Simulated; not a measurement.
# SnI4, a composed functional: a self-consistent calculation at fixed positions

Program: an electronic-structure code (development build), plane waves with its own PAW datasets. The cell matches entry 1010043 of the Crystallography Open Database, at 1.042 times its volume per atom.

## Input

Lengths are in Å, energies in eV and positions fractional. Keys for the starting density, mixing and convergence are left out.

```yaml
crystal:
  lattice:
    - [6.20416876, 0.0, 0.0]
    - [0.0, 6.20416876, 0.0]
    - [0.0, 0.0, 6.20416876]
  atoms:
    - { symbol: Sn, position: [0.0, 0.0, 0.0] }
    - { symbol: I, position: [0.25, 0.25, 0.25] }
    - { symbol: I, position: [0.75, 0.75, 0.25] }
    - { symbol: I, position: [0.25, 0.75, 0.75] }
    - { symbol: I, position: [0.75, 0.25, 0.75] }
kpoints:
  mp_grid: { grid: [3, 3, 3], shift: [0.0, 0.0, 0.0] }
magnetization:
  spin_polarized: false
scf:
  occupations: { method: fermi_dirac }
hamiltonian:
  pseudopotentials: { kind: paw }
  xc: { exchange: r2scan, correlation: pbe }
basis:
  ecutwfc: 500
```

## Result

- Free energy: -36150.8487 eV per cell, -7230.1697 eV per atom (its zero depends on the PAW datasets)
- Energy extrapolated to zero smearing: -36150.8487 eV per cell
- Valence electrons: 82
- k-points at the start of the run: 4
- Spin: not polarised

Electrons near each atom are the smooth valence density's integral over a sphere (radii in Å: Sn 1.40, I 1.40). The spheres may overlap, only waves up to 11 Å⁻¹ are summed, and the values aren't ionic charges.

| Atom | Electrons |
|---|---|
| Sn 1 | 12.16 |
| I 2 | 15.08 |
| I 3 | 15.08 |
| I 4 | 15.08 |
| I 5 | 15.08 |

Long-wave Fourier components of the smooth valence density, as its integral over the cell times exp(-iG·r), in electrons:

| h k l | d, Å | Re | Im |
|---|---|---|---|
| 0 0 1 | 6.204 | 11.9 | 0.00 |
| 0 1 0 | 6.204 | 11.9 | 0.00 |
| 1 0 0 | 6.204 | 11.9 | 0.00 |
| 0 1 1 | 4.387 | 10.0 | 0.00 |
| 0 1 -1 | 4.387 | 10.0 | 0.00 |
| 1 0 1 | 4.387 | 10.0 | 0.00 |
| 1 0 -1 | 4.387 | 10.0 | 0.00 |
| 1 1 0 | 4.387 | 10.0 | 0.00 |
| 1 -1 0 | 4.387 | 10.0 | 0.00 |
| 1 1 1 | 3.582 | 9.23 | 46.3 |
| 1 1 -1 | 3.582 | 9.23 | -46.3 |
| 1 -1 1 | 3.582 | 9.23 | -46.3 |
| 1 -1 -1 | 3.582 | 9.23 | 46.3 |
| 0 0 2 | 3.102 | -33.2 | 0.00 |

This state isn't known to be the ground state.
